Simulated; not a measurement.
# F6PdCs2, HSE06: a self-consistent calculation at fixed positions

Program: an electronic-structure code (development build), plane waves with its own PAW datasets. The cell is strained, with displaced atoms. It was generated, and needn't be a real material.

## Input

Lengths are in Å, energies in eV and positions fractional. Keys for the starting density, mixing and convergence are left out.

```yaml
crystal:
  lattice:
    - [0.238142, 4.460723, 4.627251]
    - [4.683612, 0.099568, 4.765825]
    - [4.813726, 4.729411, -0.030545]
  atoms:
    - { symbol: F, position: [0.765349, 0.222437, 0.240632] }
    - { symbol: F, position: [0.218725, 0.775309, 0.169095] }
    - { symbol: F, position: [0.224805, 0.783235, 0.787275] }
    - { symbol: F, position: [0.798125, 0.243907, 0.752848] }
    - { symbol: F, position: [0.217569, 0.178864, 0.797789] }
    - { symbol: F, position: [0.784837, 0.758004, 0.189127] }
    - { symbol: Pd, position: [0.998791, 0.031742, 0.958788] }
    - { symbol: Cs, position: [0.266787, 0.226945, 0.265886] }
    - { symbol: Cs, position: [0.728441, 0.778092, 0.758207] }
kpoints:
  mp_grid: { grid: [2, 2, 2], shift: [0, 0, 0] }
magnetization:
  spin_polarized: false
scf:
  occupations: { method: gaussian, width: 0.1586 }
hamiltonian:
  pseudopotentials: { kind: paw }
  xc: hse06
total_charge: -1
basis:
  ecutwfc: 420
```

## Result

The hybrid ran on the mesh above. Its free energy and density were then corrected to a 4×4×3 mesh, by adding the change that a PBE run showed between the two meshes.

- Free energy: -23172.1193 eV per cell, -2574.6799 eV per atom (its zero depends on the PAW datasets)
- Valence electrons: 79
- k-points at the start of the run: 8
- Spin: not polarised

Electrons near each atom are the smooth valence density's integral over a sphere (radii in Å: F 0.96, Pd 1.40, Cs 1.40). The spheres may overlap, only waves up to 11 Å⁻¹ are summed, and the values aren't ionic charges.

| Atom | Electrons |
|---|---|
| F 1 | 6.70 |
| F 2 | 6.73 |
| F 3 | 6.76 |
| F 4 | 6.78 |
| F 5 | 6.87 |
| F 6 | 6.69 |
| Pd 7 | 18.23 |
| Cs 8 | 6.72 |
| Cs 9 | 6.72 |

Long-wave Fourier components of the smooth valence density, as its integral over the cell times exp(-iG·r), in electrons:

| h k l | d, Å | Re | Im |
|---|---|---|---|
| 0 0 1 | 5.510 | 24.2 | 4.56 |
| 1 1 1 | 5.459 | 24.6 | 1.94 |
| 0 1 0 | 5.298 | 23.7 | -2.38 |
| 1 0 0 | 5.091 | 21.2 | 0.13 |
| 1 1 0 | 4.708 | 17.6 | -6.22 |
| 0 1 1 | 4.617 | 16.5 | 8.53 |
| 1 0 1 | 4.532 | 18.1 | 1.97 |
| 1 1 2 | 3.373 | 10.7 | 4.34 |
| 1 2 1 | 3.339 | 9.69 | -5.07 |
| 0 1 -1 | 3.329 | 9.86 | -2.41 |
| 1 0 -1 | 3.256 | 8.73 | -6.57 |
| 2 1 1 | 3.205 | 10.6 | -3.14 |
| 1 -1 0 | 3.111 | 7.36 | -0.29 |
| 1 2 2 | 2.859 | 12.0 | 4.23 |

This state isn't known to be the ground state.
